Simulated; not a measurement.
# RhSi, PBE: a self-consistent calculation at fixed positions

Program: an electronic-structure code (development build), plane waves with its own PAW datasets. The system is an isolated atom, molecule or cluster in a periodic box.

## Input

Lengths are in Å, energies in eV and positions fractional. Keys for the starting density, mixing and convergence are left out.

```yaml
crystal:
  lattice:
    - [9.565629, 0.0, 0.0]
    - [0.0, 9.150182, 0.0]
    - [0.0, 0.0, 5.972053]
  atoms:
    - { symbol: Rh, position: [0.744597, 0.063029, 0.285862] }
    - { symbol: Si, position: [0.913766, 0.382415, 0.228945] }
kpoints:
  mp_grid: { grid: [1, 1, 1], shift: [0.0, 0.0, 0.0] }
magnetization:
  spin_polarized: false
scf:
  occupations: { method: fermi_dirac }
  lower_state_search: "off"
hamiltonian:
  pseudopotentials: { kind: paw }
  xc: pbe
basis:
  ecutwfc: 420
```

## Result

- Free energy: -7029.3009 eV per cell, -3514.6505 eV per atom (its zero depends on the PAW datasets)
- Energy extrapolated to zero smearing: -7029.0795 eV per cell
- Valence electrons: 21
- k-points at the start of the run: 1
- Spin: not polarised

Electrons near each atom are the smooth valence density's integral over a sphere (radii in Å: Rh 1.40, Si 1.40). The spheres may overlap, only waves up to 11 Å⁻¹ are summed, and the values aren't ionic charges.

| Atom | Electrons |
|---|---|
| Rh 1 | 15.67 |
| Si 2 | 2.50 |

Long-wave Fourier components of the smooth valence density, as its integral over the cell times exp(-iG·r), in electrons:

| h k l | d, Å | Re | Im |
|---|---|---|---|
| 1 0 0 | 9.566 | 2.41 | 17.9 |
| 0 1 0 | 9.150 | 12.4 | -8.59 |
| 1 1 0 | 6.612 | 4.82 | 11.6 |
| 1 -1 0 | 6.612 | -9.30 | 14.5 |
| 0 0 1 | 5.972 | -2.95 | -17.3 |
| 1 0 1 | 5.066 | 15.5 | -4.66 |
| 1 0 -1 | 5.066 | -14.8 | -1.35 |
| 0 1 1 | 5.001 | -10.2 | -9.93 |
| 0 1 -1 | 5.001 | 3.88 | 12.0 |
| 2 0 0 | 4.783 | -12.9 | 1.09 |
| 0 2 0 | 4.575 | 9.70 | -7.90 |
| 1 1 1 | 4.432 | 9.17 | -7.26 |
| 1 1 -1 | 4.432 | -11.5 | 1.15 |
| 1 -1 1 | 4.432 | 13.4 | 4.92 |

This state isn't known to be the ground state.
